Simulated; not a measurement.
# Ir6Mo2, r2SCAN: a self-consistent calculation at fixed positions

Program: an electronic-structure code (development build), plane waves with its own PAW datasets. The cell is strained, with displaced atoms. It was generated, and needn't be a real material.

## Input

Lengths are in Å, energies in eV and positions fractional. Keys for the starting density, mixing and convergence are left out.

```yaml
crystal:
  lattice:
    - [2.65784, 4.617558, 0.073124]
    - [-2.687343, 4.634591, 0.007697]
    - [0.052286, 0.037291, 4.294101]
  atoms:
    - { symbol: Ir, position: [0.845911, 0.803234, 0.22615] }
    - { symbol: Ir, position: [0.198853, 0.610424, 0.75456] }
    - { symbol: Ir, position: [0.36999, 0.818729, 0.243435] }
    - { symbol: Ir, position: [0.186978, 0.151854, 0.732888] }
    - { symbol: Ir, position: [0.84873, 0.332764, 0.199537] }
    - { symbol: Ir, position: [0.636731, 0.155586, 0.751437] }
    - { symbol: Mo, position: [0.318197, 0.354436, 0.293345] }
    - { symbol: Mo, position: [0.677626, 0.661118, 0.699871] }
kpoints:
  mp_grid: { grid: [4, 4, 4], shift: [0.5, 0.5, 0.0] }
magnetization:
  spin_polarized: false
scf:
  occupations: { method: gaussian, width: 0.0367 }
  lower_state_search: "off"
hamiltonian:
  pseudopotentials: { kind: paw }
  xc: r2scan
basis:
  ecutwfc: 500
```

## Result

- Free energy: -81625.8206 eV per cell, -10203.2276 eV per atom (its zero depends on the PAW datasets)
- Energy extrapolated to zero smearing: -81625.8188 eV per cell
- Valence electrons: 130
- k-points at the start of the run: 32
- Spin: not polarised

Electrons near each atom are the smooth valence density's integral over a sphere (radii in Å: Ir 1.40, Mo 1.40). The spheres may overlap, only waves up to 11 Å⁻¹ are summed, and the values aren't ionic charges.

| Atom | Electrons |
|---|---|
| Ir 1 | 16.65 |
| Ir 2 | 16.81 |
| Ir 3 | 16.58 |
| Ir 4 | 16.73 |
| Ir 5 | 16.53 |
| Ir 6 | 16.68 |
| Mo 7 | 13.58 |
| Mo 8 | 13.35 |

Long-wave Fourier components of the smooth valence density, as its integral over the cell times exp(-iG·r), in electrons:

| h k l | d, Å | Re | Im |
|---|---|---|---|
| 0 1 0 | 4.641 | -3.92 | 0.32 |
| 1 1 0 | 4.625 | -6.68 | 0.65 |
| 1 0 0 | 4.614 | -2.28 | -2.87 |
| 0 0 1 | 4.293 | -0.37 | 0.58 |
| 1 0 1 | 3.191 | 10.7 | 0.02 |
| 1 1 1 | 3.174 | -4.25 | -1.94 |
| 0 1 -1 | 3.171 | -7.50 | -2.04 |
| 0 1 1 | 3.132 | 9.21 | 1.35 |
| 1 1 -1 | 3.119 | 11.5 | 0.74 |
| 1 0 -1 | 3.097 | -2.41 | 8.25 |
| 1 2 0 | 2.679 | -3.06 | -5.35 |
| 1 -1 0 | 2.672 | -2.92 | 3.88 |
| 2 1 0 | 2.663 | -2.65 | -1.88 |
| 0 2 0 | 2.320 | -21.8 | -4.08 |

This state isn't known to be the ground state.
